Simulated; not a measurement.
# Mn2V2As2, PBE: a self-consistent calculation at fixed positions

Program: an electronic-structure code (development build), plane waves with its own PAW datasets. The cell is disordered. It was generated, and needn't be a real material.

## Input

Lengths are in Å, energies in eV and positions fractional. Keys for the starting density, mixing and convergence are left out.

```yaml
crystal:
  lattice:
    - [4.316052, -0.446431, -0.251325]
    - [-0.44244, 4.459448, -0.400372]
    - [1.066706, 0.058921, 4.69235]
  atoms:
    - { symbol: Mn, position: [0.855588, 0.528777, 0.384909], spin: -1.0 }
    - { symbol: Mn, position: [0.278302, 0.356372, 0.05997], spin: 1.0 }
    - { symbol: V, position: [0.334079, 0.624941, 0.652231], spin: -0.22 }
    - { symbol: V, position: [0.389543, 0.086078, 0.424582], spin: -0.22 }
    - { symbol: As, position: [0.963727, 0.869585, 0.021766] }
    - { symbol: As, position: [0.809442, 0.379447, 0.857294] }
kpoints:
  mp_grid: { grid: [4, 4, 4], shift: [0.0, 0.5, 0.5] }
magnetization:
  spin_polarized: true
scf:
  occupations: { method: gaussian, width: 0.0274 }
  lower_state_search: "off"
hamiltonian:
  pseudopotentials: { kind: paw }
  xc: pbe
basis:
  ecutwfc: 420
```

## Result

- Free energy: -23331.2811 eV per cell, -3888.5468 eV per atom (its zero depends on the PAW datasets)
- Valence electrons: 86
- Spin: collinear
- Total spin moment of the cell: about -1.2 μB

Electrons near each atom are the smooth valence density's integral over a sphere (radii in Å: Mn 1.40, V 1.40, As 1.40). The spheres may overlap, only waves up to 11 Å⁻¹ are summed, and the values aren't ionic charges. The spin moments are the program's own, from other spheres that don't overlap.

| Atom | Electrons | Spin moment, μB |
|---|---|---|
| Mn 1 | 14.88 | -1.97 |
| Mn 2 | 15.08 | -1.21 |
| V 3 | 12.60 | 0.48 |
| V 4 | 12.16 | 1.20 |
| As 5 | 14.47 | 0.00 |
| As 6 | 14.65 | 0.02 |

Long-wave Fourier components of the smooth valence density, as its integral over the cell times exp(-iG·r), in electrons:

| h k l | d, Å | Re | Im |
|---|---|---|---|
| 0 0 1 | 4.738 | 6.83 | -1.28 |
| 0 1 0 | 4.404 | -19.1 | -5.05 |
| 1 0 0 | 4.217 | 8.52 | -3.93 |
| 1 0 1 | 3.409 | 12.8 | -1.22 |
| 1 -1 0 | 3.367 | -1.35 | -15.0 |
| 0 1 -1 | 3.339 | 3.45 | 0.03 |
| 0 1 1 | 3.123 | -1.21 | -11.5 |
| 1 -1 1 | 2.993 | 6.53 | -3.35 |
| 1 0 -1 | 2.942 | 15.2 | 3.71 |
| 1 1 0 | 2.802 | -5.84 | 1.24 |
| 1 -1 -1 | 2.549 | 26.9 | 13.0 |
| 1 1 1 | 2.472 | 11.8 | 30.7 |
| 0 0 2 | 2.369 | 15.5 | 7.76 |
| 1 1 -1 | 2.355 | 4.05 | -4.14 |

This state isn't known to be the ground state.
